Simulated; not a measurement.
# S2NiY, B3LYP: a self-consistent calculation at fixed positions

Program: an electronic-structure code (development build), plane waves with its own PAW datasets. The cell is a known structure type with other elements put in, at an estimated volume. It was generated, and needn't be a real material.

## Input

Lengths are in Å, energies in eV and positions fractional. Keys for the starting density, mixing and convergence are left out.

```yaml
crystal:
  lattice:
    - [1.916241, 3.319024, 0.0]
    - [-1.916241, 3.319024, 0.0]
    - [0.0, 0.0, 6.260005]
  atoms:
    - { symbol: S, position: [0.3333, 0.3334, 0.776] }
    - { symbol: S, position: [0.6667, 0.6666, 0.2542] }
    - { symbol: Ni, position: [0.3333, 0.3334, 0.4126] }
    - { symbol: "Y", position: [0.0, 0.0, 0.0] }
kpoints:
  mp_grid: { grid: [3, 3, 2], shift: [0, 0, 0] }
magnetization:
  spin_polarized: false
scf:
  occupations: { method: fermi_dirac }
hamiltonian:
  pseudopotentials: { kind: paw }
  xc: b3lyp
basis:
  ecutwfc: 420
```

## Result

The hybrid ran on the mesh above. Its free energy and density were then corrected to a 5×5×3 mesh, by adding the change that a BLYP run showed between the two meshes.

- Free energy: -11524.7926 eV per cell, -2881.1982 eV per atom (its zero depends on the PAW datasets)
- Valence electrons: 41
- k-points at the start of the run: 8
- Spin: not polarised

Electrons near each atom are the smooth valence density's integral over a sphere (radii in Å: S 1.32, Ni 1.38, Y 1.40). The spheres may overlap, only waves up to 11 Å⁻¹ are summed, and the values aren't ionic charges.

| Atom | Electrons |
|---|---|
| S 1 | 5.56 |
| S 2 | 5.51 |
| Ni 3 | 17.52 |
| Y 4 | 8.94 |

Long-wave Fourier components of the smooth valence density, as its integral over the cell times exp(-iG·r), in electrons:

| h k l | d, Å | Re | Im |
|---|---|---|---|
| 0 0 1 | 6.260 | -4.73 | -8.71 |
| 0 1 0 | 3.319 | -4.48 | -12.4 |
| 1 1 0 | 3.319 | -4.46 | 12.4 |
| 1 0 0 | 3.319 | -4.46 | -12.4 |
| 0 0 2 | 3.130 | 6.27 | 13.5 |
| 0 1 1 | 2.932 | 8.94 | 13.0 |
| 0 1 -1 | 2.932 | 12.4 | 5.98 |
| 1 0 1 | 2.932 | 8.95 | 13.1 |
| 1 0 -1 | 2.932 | 12.3 | 6.01 |
| 1 1 1 | 2.932 | 12.3 | -6.01 |
| 1 1 -1 | 2.932 | 8.95 | -13.1 |
| 0 1 2 | 2.277 | 11.8 | -10.1 |
| 0 1 -2 | 2.277 | -7.14 | 0.85 |
| 1 0 2 | 2.277 | 11.8 | -10.1 |

A later search on this cell and these settings reached a state 22 meV per atom lower, so the state above isn't the ground state.
